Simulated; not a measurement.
# F6BaPb, PBE: a self-consistent calculation at fixed positions

Program: an electronic-structure code (development build), plane waves with its own PAW datasets. The cell is a slab in vacuum. It was generated, and needn't be a real material.

## Input

Lengths are in Å, energies in eV and positions fractional. Keys for the starting density, mixing and convergence are left out.

```yaml
crystal:
  lattice:
    - [4.92627, 0.0, 0.0]
    - [-0.811182, 4.874987, 0.0]
    - [0.0, 0.0, 15.122349]
  atoms:
    - { symbol: F, position: [0.785073, 0.233932, 0.149469] }
    - { symbol: F, position: [0.196838, 0.826438, 0.153705] }
    - { symbol: F, position: [0.25783, 0.272071, 0.020202] }
    - { symbol: F, position: [0.008283, 0.652311, 0.297606] }
    - { symbol: F, position: [0.688426, 0.707286, 0.115928] }
    - { symbol: F, position: [0.588867, 0.071216, 0.298028] }
    - { symbol: Ba, position: [0.388906, 0.441155, 0.227022] }
    - { symbol: Pb, position: [0.971763, 0.983853, 0.063061] }
kpoints:
  mp_grid: { grid: [4, 4, 1], shift: [0.5, 0.5, 0.0] }
magnetization:
  spin_polarized: false
scf:
  occupations: { method: fermi_dirac }
  lower_state_search: "off"
hamiltonian:
  pseudopotentials: { kind: paw }
  xc: pbe
basis:
  ecutwfc: 420
```

## Result

- Free energy: -22705.5500 eV per cell, -2838.1938 eV per atom (its zero depends on the PAW datasets)
- Energy extrapolated to zero smearing: -22705.4014 eV per cell
- Valence electrons: 66
- k-points at the start of the run: 8
- Spin: not polarised

Electrons near each atom are the smooth valence density's integral over a sphere (radii in Å: F 0.96, Ba 1.40, Pb 1.40). The spheres may overlap, only waves up to 11 Å⁻¹ are summed, and the values aren't ionic charges.

| Atom | Electrons |
|---|---|
| F 1 | 6.68 |
| F 2 | 6.72 |
| F 3 | 6.68 |
| F 4 | 6.53 |
| F 5 | 6.72 |
| F 6 | 6.54 |
| Ba 7 | 7.37 |
| Pb 8 | 12.41 |

Long-wave Fourier components of the smooth valence density, as the integral over the cell of the density times exp(-iG·r), in electrons:

| h k l | d, Å | Re | Im |
|---|---|---|---|
| 0 0 1 | 15.122 | 29.6 | -44.8 |
| 0 0 2 | 7.561 | -7.58 | -24.5 |
| 0 0 3 | 5.041 | 1.28 | -7.32 |
| 0 1 0 | 4.875 | 7.69 | 0.41 |
| 1 0 0 | 4.859 | 7.19 | 0.72 |
| 0 1 1 | 4.640 | 11.2 | -4.47 |
| 0 1 -1 | 4.640 | 4.22 | -0.23 |
| 1 0 1 | 4.627 | 11.2 | -2.99 |
| 1 0 -1 | 4.627 | 4.99 | -0.04 |
| 0 1 2 | 4.097 | 9.94 | -10.3 |
| 0 1 -2 | 4.097 | 5.00 | 0.64 |
| 1 0 2 | 4.088 | 10.9 | -8.79 |
| 1 0 -2 | 4.088 | 4.95 | 2.55 |
| 0 0 4 | 3.781 | -1.76 | -14.4 |

This state isn't known to be the ground state.
